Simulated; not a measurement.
# La2Al2P6, r2SCANh: a self-consistent calculation at fixed positions

Program: an electronic-structure code (development build), plane waves with its own PAW datasets. The cell is a known structure type with other elements put in, at an estimated volume. It was generated, and needn't be a real material.

## Input

Lengths are in Å, energies in eV and positions fractional. Keys for the starting density, mixing and convergence are left out.

```yaml
crystal:
  lattice:
    - [3.031295, 1.750119, 4.948871]
    - [-3.031295, 1.750119, 4.948871]
    - [0.0, -3.500249, 4.948871]
  atoms:
    - { symbol: La, position: [0.25, 0.25, 0.25] }
    - { symbol: La, position: [0.75, 0.75, 0.75] }
    - { symbol: Al, position: [0.0, 0.0, 0.0] }
    - { symbol: Al, position: [0.5, 0.5, 0.5] }
    - { symbol: P, position: [0.7616, 0.7384, 0.25] }
    - { symbol: P, position: [0.25, 0.7616, 0.7384] }
    - { symbol: P, position: [0.7384, 0.25, 0.7616] }
    - { symbol: P, position: [0.2384, 0.2616, 0.75] }
    - { symbol: P, position: [0.75, 0.2384, 0.2616] }
    - { symbol: P, position: [0.2616, 0.75, 0.2384] }
kpoints:
  mp_grid: { grid: [2, 2, 2], shift: [0, 0, 0] }
magnetization:
  spin_polarized: false
scf:
  occupations: { method: fermi_dirac }
hamiltonian:
  pseudopotentials: { kind: paw }
  xc: r2scanh
basis:
  ecutwfc: 500
```

## Result

The hybrid ran on the mesh above. Its free energy and density were then corrected to a 4×4×4 mesh, by adding the change that an r2SCAN run showed between the two meshes.

- Free energy: -18163.2857 eV per cell, -1816.3286 eV per atom (its zero depends on the PAW datasets)
- Valence electrons: 58
- k-points at the start of the run: 4
- Spin: not polarised

Electrons near each atom are the smooth valence density's integral over a sphere (radii in Å: La 1.40, Al 1.40, P 1.39). The spheres may overlap, only waves up to 11 Å⁻¹ are summed, and the values aren't ionic charges.

| Atom | Electrons |
|---|---|
| La 1 | 8.29 |
| La 2 | 8.29 |
| Al 3 | 3.90 |
| Al 4 | 3.90 |
| P 5 | 4.93 |
| P 6 | 4.93 |
| P 7 | 4.93 |
| P 8 | 4.93 |
| P 9 | 4.93 |
| P 10 | 4.93 |

Long-wave Fourier components of the smooth valence density, as its integral over the cell times exp(-iG·r), in electrons:

| h k l | d, Å | Re | Im |
|---|---|---|---|
| 0 1 1 | 4.287 | -3.76 | 0.00 |
| 1 0 1 | 4.287 | -3.76 | 0.00 |
| 1 1 0 | 4.287 | -3.76 | 0.00 |
| 0 1 -1 | 3.031 | 5.48 | 0.00 |
| 1 -1 0 | 3.031 | 5.48 | 0.00 |
| 1 0 -1 | 3.031 | 5.48 | 0.00 |
| 1 1 2 | 3.031 | 5.53 | 0.00 |
| 1 2 1 | 3.031 | 5.53 | 0.00 |
| 2 1 1 | 3.031 | 5.53 | 0.00 |
| 0 1 2 | 2.585 | 0.76 | 0.00 |
| 0 2 1 | 2.585 | -0.76 | 0.00 |
| 1 0 2 | 2.585 | -0.76 | 0.00 |
| 1 2 0 | 2.585 | 0.76 | 0.00 |
| 2 0 1 | 2.585 | 0.76 | 0.00 |

This state isn't known to be the ground state.
